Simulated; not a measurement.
# Eu4Mg2Al6, r2SCAN: a self-consistent calculation at fixed positions

Program: an electronic-structure code (development build), plane waves with its own PAW datasets. The cell is a known structure type with other elements put in, at an estimated volume. It was generated, and needn't be a real material.

## Input

Lengths are in Å, energies in eV and positions fractional. Keys for the starting density, mixing and convergence are left out.

```yaml
crystal:
  lattice:
    - [6.381376, 0.0, 0.0]
    - [-3.190688, 5.526438, 0.0]
    - [0.0, 0.0, 10.158267]
  atoms:
    - { symbol: Eu, position: [0.3333, 0.6667, 0.05962] }
    - { symbol: Eu, position: [0.6666, 0.3333, 0.55962] }
    - { symbol: Eu, position: [0.3333, 0.6667, 0.44038] }
    - { symbol: Eu, position: [0.6667, 0.3334, 0.94038] }
    - { symbol: Mg, position: [0.0, 0.0, 0.0] }
    - { symbol: Mg, position: [0.0, 0.0, 0.5] }
    - { symbol: Al, position: [0.8336, 0.6672, 0.25] }
    - { symbol: Al, position: [0.1664, 0.8336, 0.75] }
    - { symbol: Al, position: [0.3328, 0.1664, 0.25] }
    - { symbol: Al, position: [0.1664, 0.3328, 0.75] }
    - { symbol: Al, position: [0.8336, 0.1664, 0.25] }
    - { symbol: Al, position: [0.6672, 0.8336, 0.75] }
kpoints:
  mp_grid: { grid: [3, 3, 2], shift: [0.0, 0.0, 0.5] }
magnetization:
  spin_polarized: false
scf:
  occupations: { method: fermi_dirac }
  lower_state_search: standard
hamiltonian:
  pseudopotentials: { kind: paw }
  xc: r2scan
basis:
  ecutwfc: 500
```

## Result

- Free energy: -42187.0726 eV per cell, -3515.5894 eV per atom (its zero depends on the PAW datasets)
- Energy extrapolated to zero smearing: -42186.7263 eV per cell
- Valence electrons: 106
- k-points at the start of the run: 6
- Spin: not polarised

Electrons near each atom are the smooth valence density's integral over a sphere (radii in Å: Eu 1.40, Mg 1.40, Al 1.40). The spheres may overlap, only waves up to 11 Å⁻¹ are summed, and the values aren't ionic charges.

| Atom | Electrons |
|---|---|
| Eu 1 | 14.62 |
| Eu 2 | 14.62 |
| Eu 3 | 14.62 |
| Eu 4 | 14.62 |
| Mg 5 | 8.78 |
| Mg 6 | 8.78 |
| Al 7 | 1.72 |
| Al 8 | 1.72 |
| Al 9 | 1.72 |
| Al 10 | 1.72 |
| Al 11 | 1.72 |
| Al 12 | 1.72 |

Long-wave Fourier components of the smooth valence density, as its integral over the cell times exp(-iG·r), in electrons:

| h k l | d, Å | Re | Im |
|---|---|---|---|
| 0 1 0 | 5.526 | -8.24 | 0.00 |
| 1 0 0 | 5.526 | -8.24 | 0.00 |
| 1 -1 0 | 5.526 | -8.24 | -0.01 |
| 0 0 2 | 5.079 | 46.0 | 0.00 |
| 0 1 1 | 4.854 | 13.7 | 0.00 |
| 0 1 -1 | 4.854 | -13.8 | 0.01 |
| 1 0 1 | 4.854 | -13.7 | 0.00 |
| 1 0 -1 | 4.854 | 13.8 | 0.01 |
| 1 -1 1 | 4.854 | 13.7 | 0.01 |
| 1 -1 -1 | 4.854 | -13.7 | -0.01 |
| 0 1 2 | 3.740 | -2.06 | 0.00 |
| 0 1 -2 | 3.740 | -2.06 | 0.01 |
| 1 0 2 | 3.740 | -2.06 | 0.00 |
| 1 0 -2 | 3.740 | -2.06 | -0.01 |

This state isn't known to be the ground state.
